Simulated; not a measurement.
# In4Li2Ru2, r2SCAN: a self-consistent calculation at fixed positions

Program: an electronic-structure code (development build), plane waves with its own PAW datasets. The cell is strained, with displaced atoms. It was generated, and needn't be a real material.

## Input

Lengths are in Å, energies in eV and positions fractional. Keys for the starting density, mixing and convergence are left out.

```yaml
crystal:
  lattice:
    - [-3.310594, 6.631565, 3.416426]
    - [3.197232, 0.030543, 3.241978]
    - [3.217102, 3.2637, 0.010673]
  atoms:
    - { symbol: In, position: [0.144174, 0.379713, 0.226691] }
    - { symbol: In, position: [0.61823, 0.877956, 0.267175] }
    - { symbol: In, position: [0.375592, 0.085158, 0.748877] }
    - { symbol: In, position: [0.877941, 0.6204, 0.73477] }
    - { symbol: Li, position: [0.973784, 0.977676, 0.019893] }
    - { symbol: Li, position: [0.510819, 0.521535, 0.972526] }
    - { symbol: Ru, position: [0.241053, 0.75184, 0.501365] }
    - { symbol: Ru, position: [0.743486, 0.247393, 0.537441] }
kpoints:
  mp_grid: { grid: [3, 5, 5], shift: [0.5, 0.0, 0.5] }
magnetization:
  spin_polarized: false
scf:
  occupations: { method: fermi_dirac }
  lower_state_search: "off"
hamiltonian:
  pseudopotentials: { kind: paw }
  xc: r2scan
basis:
  ecutwfc: 500
```

## Result

- Free energy: -34640.2364 eV per cell, -4330.0296 eV per atom (its zero depends on the PAW datasets)
- Energy extrapolated to zero smearing: -34640.1649 eV per cell
- Valence electrons: 90
- k-points at the start of the run: 38
- Spin: not polarised

Electrons near each atom are the smooth valence density's integral over a sphere (radii in Å: In 1.40, Li 1.40, Ru 1.40). The spheres may overlap, only waves up to 11 Å⁻¹ are summed, and the values aren't ionic charges.

| Atom | Electrons |
|---|---|
| In 1 | 11.57 |
| In 2 | 11.58 |
| In 3 | 11.57 |
| In 4 | 11.58 |
| Li 5 | 2.83 |
| Li 6 | 2.90 |
| Ru 7 | 15.18 |
| Ru 8 | 15.13 |

Long-wave Fourier components of the smooth valence density, as its integral over the cell times exp(-iG·r), in electrons:

| h k l | d, Å | Re | Im |
|---|---|---|---|
| 1 0 0 | 7.704 | -1.09 | -0.78 |
| 1 0 1 | 3.917 | -2.75 | -1.03 |
| 0 1 0 | 3.897 | 1.50 | 2.31 |
| 0 1 1 | 3.885 | -0.24 | -1.22 |
| 2 0 0 | 3.852 | -20.3 | -1.61 |
| 1 1 1 | 3.764 | -14.8 | 2.30 |
| 0 0 1 | 3.748 | -19.2 | 3.05 |
| 1 -1 0 | 3.718 | -21.2 | -0.64 |
| 2 0 1 | 3.281 | -7.86 | 0.44 |
| 1 1 0 | 3.279 | -7.51 | 0.21 |
| 1 -1 -1 | 3.235 | -7.33 | 7.38 |
| 2 1 1 | 3.034 | -2.64 | -0.60 |
| 1 0 -1 | 3.004 | 3.54 | -1.51 |
| 2 -1 0 | 2.981 | 2.16 | -0.60 |

This state isn't known to be the ground state.
